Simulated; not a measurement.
# HoRu2Si2, r2SCAN: a self-consistent calculation at fixed positions

Program: an electronic-structure code (development build), plane waves with its own PAW datasets. The cell is a known structure type with other elements put in, at an estimated volume. It was generated, and needn't be a real material.

## Input

Lengths are in Å, energies in eV and positions fractional. Keys for the starting density, mixing and convergence are left out.

```yaml
crystal:
  lattice:
    - [0.0, 4.114368, 0.0]
    - [4.114368, 0.0, 0.0]
    - [2.057184, 2.057184, -4.686555]
  atoms:
    - { symbol: Ho, position: [0.0, 0.0, 0.0] }
    - { symbol: Ru, position: [0.75, 0.25, 0.5] }
    - { symbol: Ru, position: [0.25, 0.75, 0.5] }
    - { symbol: Si, position: [0.278, 0.278, 0.444] }
    - { symbol: Si, position: [0.722, 0.722, 0.556] }
kpoints:
  mp_grid: { grid: [5, 5, 4], shift: [0.5, 0.5, 0.0] }
magnetization:
  spin_polarized: false
scf:
  occupations: { method: fermi_dirac }
  lower_state_search: standard
hamiltonian:
  pseudopotentials: { kind: paw }
  xc: r2scan
basis:
  ecutwfc: 500
```

## Result

- Free energy: -24383.5232 eV per cell, -4876.7046 eV per atom (its zero depends on the PAW datasets)
- Energy extrapolated to zero smearing: -24383.2845 eV per cell
- Valence electrons: 61
- k-points at the start of the run: 51 (the crystal's symmetry wasn't imposed)
- Spin: not polarised

Electrons near each atom are the smooth valence density's integral over a sphere (radii in Å: Ho 1.40, Ru 1.40, Si 1.40). The spheres may overlap, only waves up to 11 Å⁻¹ are summed, and the values aren't ionic charges.

| Atom | Electrons |
|---|---|
| Ho 1 | 19.06 |
| Ru 2 | 16.45 |
| Ru 3 | 16.45 |
| Si 4 | 5.67 |
| Si 5 | 5.67 |

Long-wave Fourier components of the smooth valence density, as its integral over the cell times exp(-iG·r), in electrons:

| h k l | d, Å | Re | Im |
|---|---|---|---|
| 0 0 1 | 4.687 | -13.3 | 0.00 |
| 0 1 0 | 3.767 | 14.9 | 0.00 |
| 0 1 1 | 3.767 | 14.9 | 0.00 |
| 1 0 0 | 3.767 | 14.9 | 0.00 |
| 1 0 1 | 3.767 | 14.9 | 0.00 |
| 1 1 1 | 2.909 | -3.73 | 0.00 |
| 1 -1 0 | 2.909 | -3.73 | 0.00 |
| 0 1 2 | 2.488 | 12.2 | 0.00 |
| 0 1 -1 | 2.488 | 12.2 | 0.00 |
| 1 0 2 | 2.488 | 12.2 | 0.00 |
| 1 0 -1 | 2.488 | 12.2 | 0.00 |
| 1 1 0 | 2.472 | 26.6 | 0.00 |
| 1 1 2 | 2.472 | 26.6 | 0.00 |
| 1 -1 1 | 2.472 | 26.6 | 0.00 |

This state isn't known to be the ground state.
